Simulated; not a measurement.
# O8H4P2Cs2, a composed functional: a self-consistent calculation at fixed positions

Program: an electronic-structure code (development build), plane waves with its own PAW datasets. The cell is strained, with displaced atoms. It was generated, and needn't be a real material.

## Input

Lengths are in Å, energies in eV and positions fractional. Keys for the starting density, mixing and convergence are left out.

```yaml
crystal:
  lattice:
    - [7.838055, 0.000615, 0.00316]
    - [0.000496, 6.319327, -0.004594]
    - [-1.470434, -0.003461, 4.602179]
  atoms:
    - { symbol: O, position: [0.323133, 0.732637, 0.842654] }
    - { symbol: O, position: [0.669258, 0.24187, 0.155174] }
    - { symbol: H, position: [0.355609, 0.756068, 0.204326] }
    - { symbol: H, position: [0.652778, 0.250838, 0.811246] }
    - { symbol: P, position: [0.244843, 0.753613, 0.539527] }
    - { symbol: P, position: [0.756655, 0.249261, 0.462935] }
    - { symbol: O, position: [0.386784, 0.732144, 0.374277] }
    - { symbol: O, position: [0.612296, 0.24384, 0.622435] }
    - { symbol: H, position: [0.993318, 0.504851, 0.479107] }
    - { symbol: H, position: [0.003001, 0.006593, 0.50718] }
    - { symbol: O, position: [0.150024, 0.561901, 0.429513] }
    - { symbol: O, position: [0.871869, 0.052742, 0.565582] }
    - { symbol: O, position: [0.875765, 0.443372, 0.595541] }
    - { symbol: O, position: [0.11682, 0.943328, 0.402439] }
    - { symbol: Cs, position: [0.26463, 0.252071, 0.026132] }
    - { symbol: Cs, position: [0.740607, 0.731577, 0.970576] }
kpoints:
  mp_grid: { grid: [3, 3, 4], shift: [0.0, 0.5, 0.5] }
magnetization:
  spin_polarized: false
scf:
  occupations: { method: methfessel_paxton, width: 0.1842 }
  lower_state_search: "off"
hamiltonian:
  pseudopotentials: { kind: paw }
  xc: { exchange: slater, correlation: lda }
basis:
  ecutwfc: 420
```

## Result

- Free energy: -16973.0589 eV per cell, -1060.8162 eV per atom (its zero depends on the PAW datasets)
- Energy extrapolated to zero smearing: -16973.0589 eV per cell
- Valence electrons: 80
- k-points at the start of the run: 18
- Spin: not polarised

Electrons near each atom are the smooth valence density's integral over a sphere (radii in Å: O 0.95, H 0.66, P 1.39, Cs 1.40). The spheres may overlap, only waves up to 11 Å⁻¹ are summed, and the values aren't ionic charges.

| Atom | Electrons |
|---|---|
| O 1 | 6.00 |
| O 2 | 5.97 |
| H 3 | 1.63 |
| H 4 | 1.35 |
| P 5 | 10.85 |
| P 6 | 10.30 |
| O 7 | 6.20 |
| O 8 | 6.13 |
| H 9 | 0.62 |
| H 10 | 0.82 |
| O 11 | 6.02 |
| O 12 | 5.96 |
| O 13 | 5.88 |
| O 14 | 5.89 |
| Cs 15 | 6.67 |
| Cs 16 | 6.67 |

Long-wave Fourier components of the smooth valence density, as its integral over the cell times exp(-iG·r), in electrons:

| h k l | d, Å | Re | Im |
|---|---|---|---|
| 1 0 0 | 7.467 | 1.55 | -0.47 |
| 0 1 0 | 6.319 | -1.38 | 0.24 |
| 1 -1 0 | 4.824 | -17.0 | 1.02 |
| 1 1 0 | 4.823 | 19.5 | 1.91 |
| 0 0 1 | 4.603 | -16.2 | -0.21 |
| 1 0 -1 | 4.591 | -6.19 | -0.02 |
| 2 0 0 | 3.734 | -17.6 | 0.35 |
| 0 1 -1 | 3.723 | -1.33 | 1.32 |
| 0 1 1 | 3.718 | 0.12 | -1.91 |
| 1 1 -1 | 3.716 | -18.0 | 0.23 |
| 1 -1 -1 | 3.712 | 15.8 | -0.62 |
| 1 0 1 | 3.475 | -16.2 | 0.39 |
| 2 0 -1 | 3.459 | 0.31 | -0.08 |
| 2 -1 0 | 3.215 | 12.4 | -0.75 |

This state isn't known to be the ground state.
